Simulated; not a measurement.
# PtF6SnGe2Lu2Au2, r2SCAN: a self-consistent calculation at fixed positions

Program: an electronic-structure code (development build), plane waves with its own PAW datasets. The cell is a stack of two films. It was generated, and needn't be a real material.

## Input

Lengths are in Å, energies in eV and positions fractional. Keys for the starting density, mixing and convergence are left out.

```yaml
crystal:
  lattice:
    - [4.511743, -0.038131, 0.013813]
    - [-2.29102, 4.640956, 0.039736]
    - [0.033291, 0.121948, 11.466994]
  atoms:
    - { symbol: Pt, position: [0.950426, 0.575367, 0.195846] }
    - { symbol: F, position: [0.665346, 0.258499, 0.303982] }
    - { symbol: F, position: [0.11515, 0.372558, 0.133669] }
    - { symbol: F, position: [0.662412, 0.417759, 0.029562] }
    - { symbol: F, position: [0.211155, 0.897267, 0.091511] }
    - { symbol: F, position: [0.762911, 0.798116, 0.253331] }
    - { symbol: F, position: [0.197587, 0.733552, 0.359784] }
    - { symbol: Sn, position: [0.625761, 0.938964, 0.422465] }
    - { symbol: Ge, position: [0.800275, 0.155539, 0.762962] }
    - { symbol: Ge, position: [0.129465, 0.823424, 0.515503] }
    - { symbol: Lu, position: [0.482939, 0.496104, 0.617195] }
    - { symbol: Lu, position: [0.483934, 0.499175, 0.870059] }
    - { symbol: Au, position: [0.802727, 0.158701, 0.971453] }
    - { symbol: Au, position: [0.121738, 0.818944, 0.719053] }
kpoints:
  mp_grid: { grid: [5, 4, 2], shift: [0.0, 0.5, 0.5] }
magnetization:
  spin_polarized: false
scf:
  occupations: { method: fermi_dirac }
  lower_state_search: "off"
hamiltonian:
  pseudopotentials: { kind: paw }
  xc: r2scan
basis:
  ecutwfc: 500
```

## Result

- Free energy: -87846.8365 eV per cell, -6274.7740 eV per atom (its zero depends on the PAW datasets)
- Energy extrapolated to zero smearing: -87846.7562 eV per cell
- Valence electrons: 190
- k-points at the start of the run: 20
- Spin: not polarised

Electrons near each atom are the smooth valence density's integral over a sphere (radii in Å: Pt 1.40, F 0.96, Sn 1.40, Ge 1.40, Lu 1.40, Au 1.40). The spheres may overlap, only waves up to 11 Å⁻¹ are summed, and the values aren't ionic charges.

| Atom | Electrons |
|---|---|
| Pt 1 | 18.18 |
| F 2 | 6.78 |
| F 3 | 6.96 |
| F 4 | 6.89 |
| F 5 | 6.72 |
| F 6 | 6.84 |
| F 7 | 6.88 |
| Sn 8 | 12.67 |
| Ge 9 | 13.04 |
| Ge 10 | 13.63 |
| Lu 11 | 22.90 |
| Lu 12 | 22.86 |
| Au 13 | 18.21 |
| Au 14 | 18.03 |

Long-wave Fourier components of the smooth valence density, as its integral over the cell times exp(-iG·r), in electrons:

| h k l | d, Å | Re | Im |
|---|---|---|---|
| 0 0 1 | 11.465 | 5.09 | 18.5 |
| 0 0 2 | 5.732 | -9.52 | -5.16 |
| 0 1 0 | 4.621 | -21.5 | 13.9 |
| 0 1 1 | 4.317 | -4.10 | -38.1 |
| 0 1 -1 | 4.255 | -21.0 | -25.1 |
| 1 -1 0 | 4.080 | -5.49 | -9.80 |
| 1 0 0 | 4.028 | -5.22 | 13.9 |
| 1 -1 -1 | 3.848 | 4.12 | -20.2 |
| 1 -1 1 | 3.840 | -7.87 | 37.7 |
| 0 0 3 | 3.822 | 0.82 | 6.81 |
| 1 0 1 | 3.818 | 15.9 | -4.93 |
| 1 0 -1 | 3.783 | -0.94 | 41.0 |
| 0 1 2 | 3.635 | 17.8 | 6.37 |
| 0 1 -2 | 3.562 | 1.38 | -24.4 |

This state isn't known to be the ground state.
